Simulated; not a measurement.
# B3LiCa4N6, PBE: a self-consistent calculation at fixed positions

Program: an electronic-structure code (development build), plane waves with its own PAW datasets. The cell is strained, with displaced atoms. It was generated, and needn't be a real material.

## Input

Lengths are in Å, energies in eV and positions fractional. Keys for the starting density, mixing and convergence are left out.

```yaml
crystal:
  lattice:
    - [-3.559034, 3.486543, 3.469618]
    - [3.497267, -3.604238, 3.525546]
    - [3.632294, 3.677498, -3.587313]
  atoms:
    - { symbol: B, position: [0.997855, 0.49954, 0.503538] }
    - { symbol: B, position: [0.499323, 0.998048, 0.498294] }
    - { symbol: B, position: [0.49748, 0.49834, 0.00225] }
    - { symbol: Li, position: [0.999668, 0.99891, 0.999742] }
    - { symbol: Ca, position: [0.502912, 0.501631, 0.50102] }
    - { symbol: Ca, position: [0.499488, 0.001978, 0.997429] }
    - { symbol: Ca, position: [0.003383, 0.001657, 0.499818] }
    - { symbol: Ca, position: [0.000244, 0.498393, 0.996611] }
    - { symbol: "N", position: [0.995599, 0.3092, 0.30927] }
    - { symbol: "N", position: [0.311209, 0.994611, 0.311359] }
    - { symbol: "N", position: [0.000829, 0.682104, 0.684903] }
    - { symbol: "N", position: [0.688098, 0.001624, 0.686147] }
    - { symbol: "N", position: [0.316895, 0.316802, 0.006512] }
    - { symbol: "N", position: [0.685224, 0.685548, 0.003788] }
kpoints:
  mp_grid: { grid: [4, 4, 4], shift: [0.0, 0.5, 0.5] }
magnetization:
  spin_polarized: false
scf:
  occupations: { method: fermi_dirac }
  lower_state_search: "off"
hamiltonian:
  pseudopotentials: { kind: paw }
  xc: pbe
basis:
  ecutwfc: 420
```

## Result

- Free energy: -10259.6670 eV per cell, -732.8334 eV per atom (its zero depends on the PAW datasets)
- Energy extrapolated to zero smearing: -10259.6670 eV per cell
- Valence electrons: 82
- k-points at the start of the run: 32
- Spin: not polarised

Electrons near each atom are the smooth valence density's integral over a sphere (radii in Å: B 1.15, Li 1.40, Ca 1.40, N 1.02). The spheres may overlap, only waves up to 11 Å⁻¹ are summed, and the values aren't ionic charges.

| Atom | Electrons |
|---|---|
| B 1 | 4.58 |
| B 2 | 4.51 |
| B 3 | 4.82 |
| Li 4 | 3.14 |
| Ca 5 | 8.53 |
| Ca 6 | 8.54 |
| Ca 7 | 8.50 |
| Ca 8 | 8.53 |
| N 9 | 5.08 |
| N 10 | 5.12 |
| N 11 | 5.18 |
| N 12 | 5.12 |
| N 13 | 5.19 |
| N 14 | 5.15 |

Long-wave Fourier components of the smooth valence density, as its integral over the cell times exp(-iG·r), in electrons:

| h k l | d, Å | Re | Im |
|---|---|---|---|
| 0 0 1 | 5.103 | 2.50 | -0.08 |
| 0 1 -1 | 5.087 | 2.18 | -0.08 |
| 1 0 -1 | 5.034 | 2.24 | -0.26 |
| 1 -1 0 | 5.002 | 2.14 | -0.07 |
| 0 1 0 | 4.949 | 2.22 | -0.13 |
| 1 0 0 | 4.922 | 2.32 | 0.06 |
| 1 -1 1 | 3.580 | -8.34 | -0.38 |
| 1 -1 -1 | 3.564 | -8.31 | 0.65 |
| 1 1 -1 | 3.496 | -8.22 | 0.84 |
| 0 1 -2 | 2.971 | -9.72 | -0.41 |
| 1 0 -2 | 2.956 | -9.86 | -0.15 |
| 1 1 -2 | 2.933 | -9.85 | -0.10 |
| 1 -2 1 | 2.914 | -9.74 | -0.07 |
| 0 1 1 | 2.889 | -9.59 | -0.40 |

This state isn't known to be the ground state.
